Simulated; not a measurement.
# SrO6GeTe, r2SCAN: a self-consistent calculation at fixed positions

Program: an electronic-structure code (development build), plane waves with its own PAW datasets. The cell matches entry 1522217 of the Crystallography Open Database, at 1.029 times its volume per atom.

## Input

Lengths are in Å, energies in eV and positions fractional. Keys for the starting density, mixing and convergence are left out.

```yaml
crystal:
  lattice:
    - [2.557178, 4.429161, 0.0]
    - [-2.557178, 4.429161, 0.0]
    - [0.0, 0.0, 5.455887]
  atoms:
    - { symbol: Sr, position: [0.0, 0.0, 0.0] }
    - { symbol: O, position: [0.38, 0.625, 0.3111] }
    - { symbol: O, position: [0.995, 0.38, 0.3111] }
    - { symbol: O, position: [0.625, 0.995, 0.3111] }
    - { symbol: O, position: [0.995, 0.625, 0.6889] }
    - { symbol: O, position: [0.625, 0.38, 0.6889] }
    - { symbol: O, position: [0.38, 0.995, 0.6889] }
    - { symbol: Ge, position: [0.6667, 0.6666, 0.5] }
    - { symbol: Te, position: [0.3333, 0.3334, 0.5] }
kpoints:
  mp_grid: { grid: [4, 4, 4], shift: [0.0, 0.0, 0.0] }
magnetization:
  spin_polarized: false
scf:
  occupations: { method: fermi_dirac }
  lower_state_search: "off"
hamiltonian:
  pseudopotentials: { kind: paw }
  xc: r2scan
basis:
  ecutwfc: 500
```

## Result

- Free energy: -18266.3782 eV per cell, -2029.5976 eV per atom (its zero depends on the PAW datasets)
- Energy extrapolated to zero smearing: -18266.3782 eV per cell
- Valence electrons: 76
- k-points at the start of the run: 24
- Spin: not polarised

Electrons near each atom are the smooth valence density's integral over a sphere (radii in Å: Sr 1.40, O 0.95, Ge 1.40, Te 1.40). The spheres may overlap, only waves up to 11 Å⁻¹ are summed, and the values aren't ionic charges.

| Atom | Electrons |
|---|---|
| Sr 1 | 7.98 |
| O 2 | 5.83 |
| O 3 | 5.83 |
| O 4 | 5.83 |
| O 5 | 5.83 |
| O 6 | 5.83 |
| O 7 | 5.83 |
| Ge 8 | 14.54 |
| Te 9 | 15.37 |

Long-wave Fourier components of the smooth valence density, as its integral over the cell times exp(-iG·r), in electrons:

| h k l | d, Å | Re | Im |
|---|---|---|---|
| 0 0 1 | 5.456 | -30.0 | 0.00 |
| 0 1 0 | 4.429 | -9.50 | 0.13 |
| 1 0 0 | 4.429 | -9.49 | 0.13 |
| 1 1 0 | 4.429 | -9.49 | -0.13 |
| 0 1 1 | 3.439 | 17.0 | -0.23 |
| 0 1 -1 | 3.439 | 17.0 | -0.23 |
| 1 0 1 | 3.439 | 17.0 | -0.23 |
| 1 0 -1 | 3.439 | 17.0 | -0.23 |
| 1 1 1 | 3.439 | 17.0 | 0.23 |
| 1 1 -1 | 3.439 | 17.0 | 0.23 |
| 0 0 2 | 2.728 | 3.29 | 0.00 |
| 1 2 0 | 2.557 | 9.01 | 0.00 |
| 1 -1 0 | 2.557 | 9.01 | 0.00 |
| 2 1 0 | 2.557 | 9.01 | 0.00 |

This state isn't known to be the ground state.
